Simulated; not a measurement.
# P4Ni4Y2, LDA: a self-consistent calculation at fixed positions

Program: an electronic-structure code (development build), plane waves with its own PAW datasets. The cell is a slab in vacuum. It was generated, and needn't be a real material.

## Input

Lengths are in Å, energies in eV and positions fractional. Keys for the starting density, mixing and convergence are left out.

```yaml
crystal:
  lattice:
    - [3.847791, 0.0, 0.0]
    - [-1.901032, 7.413596, 0.0]
    - [0.0, 0.0, 20.6100842]
  atoms:
    - { symbol: P, position: [0.535851, 0.088771, 0.42849553] }
    - { symbol: P, position: [0.335617, 0.690178, 0.54534188] }
    - { symbol: P, position: [0.257674, 0.495146, 0.45589151] }
    - { symbol: P, position: [0.067261, 0.101954, 0.57682392] }
    - { symbol: Ni, position: [0.080376, 0.173961, 0.46726944] }
    - { symbol: Ni, position: [0.881823, 0.786083, 0.58758053] }
    - { symbol: Ni, position: [0.701837, 0.40662, 0.41241947] }
    - { symbol: Ni, position: [0.508692, 0.986761, 0.53056226] }
    - { symbol: "Y", position: [0.896758, 0.812194, 0.44307926] }
    - { symbol: "Y", position: [0.697084, 0.384402, 0.55885028] }
kpoints:
  mp_grid: { grid: [5, 3, 1], shift: [0.5, 0.5, 0.0] }
magnetization:
  spin_polarized: false
scf:
  occupations: { method: fermi_dirac }
  lower_state_search: "off"
hamiltonian:
  pseudopotentials: { kind: paw }
  xc: lda
efield:
  axis: 3
  dipole_correction: true
  amplitude: -0.051
basis:
  ecutwfc: 420
```

## Result

- Free energy: -33493.9930 eV per cell, -3349.3993 eV per atom (its zero depends on the PAW datasets)
- Energy extrapolated to zero smearing: -33493.8839 eV per cell
- Valence electrons: 114
- k-points at the start of the run: 8
- Spin: not polarised

Electrons near each atom are the smooth valence density's integral over a sphere (radii in Å: P 1.39, Ni 1.38, Y 1.40). The spheres may overlap, only waves up to 11 Å⁻¹ are summed, and the values aren't ionic charges.

| Atom | Electrons |
|---|---|
| P 1 | 4.95 |
| P 2 | 4.95 |
| P 3 | 4.85 |
| P 4 | 4.68 |
| Ni 5 | 18.21 |
| Ni 6 | 17.84 |
| Ni 7 | 17.77 |
| Ni 8 | 18.20 |
| Y 9 | 8.95 |
| Y 10 | 8.92 |

Long-wave Fourier components of the smooth valence density, as its integral over the cell times exp(-iG·r), in electrons:

| h k l | d, Å | Re | Im |
|---|---|---|---|
| 0 0 1 | 20.610 | -104 | 0.08 |
| 0 0 2 | 10.305 | 76.7 | 0.00 |
| 0 1 0 | 7.414 | 12.4 | -5.13 |
| 0 1 1 | 6.976 | -25.8 | 13.7 |
| 0 1 -1 | 6.976 | -0.33 | -2.46 |
| 0 0 3 | 6.870 | -40.9 | -0.29 |
| 0 1 2 | 6.018 | 36.5 | -20.5 |
| 0 1 -2 | 6.018 | -6.89 | 6.67 |
| 0 0 4 | 5.152 | 6.69 | 0.69 |
| 0 1 3 | 5.039 | -41.4 | 23.4 |
| 0 1 -3 | 5.039 | 7.72 | -6.42 |
| 0 1 4 | 4.231 | 39.2 | -21.6 |
| 0 1 -4 | 4.231 | -3.01 | 2.41 |
| 0 0 5 | 4.122 | 18.1 | -1.03 |

This state isn't known to be the ground state.
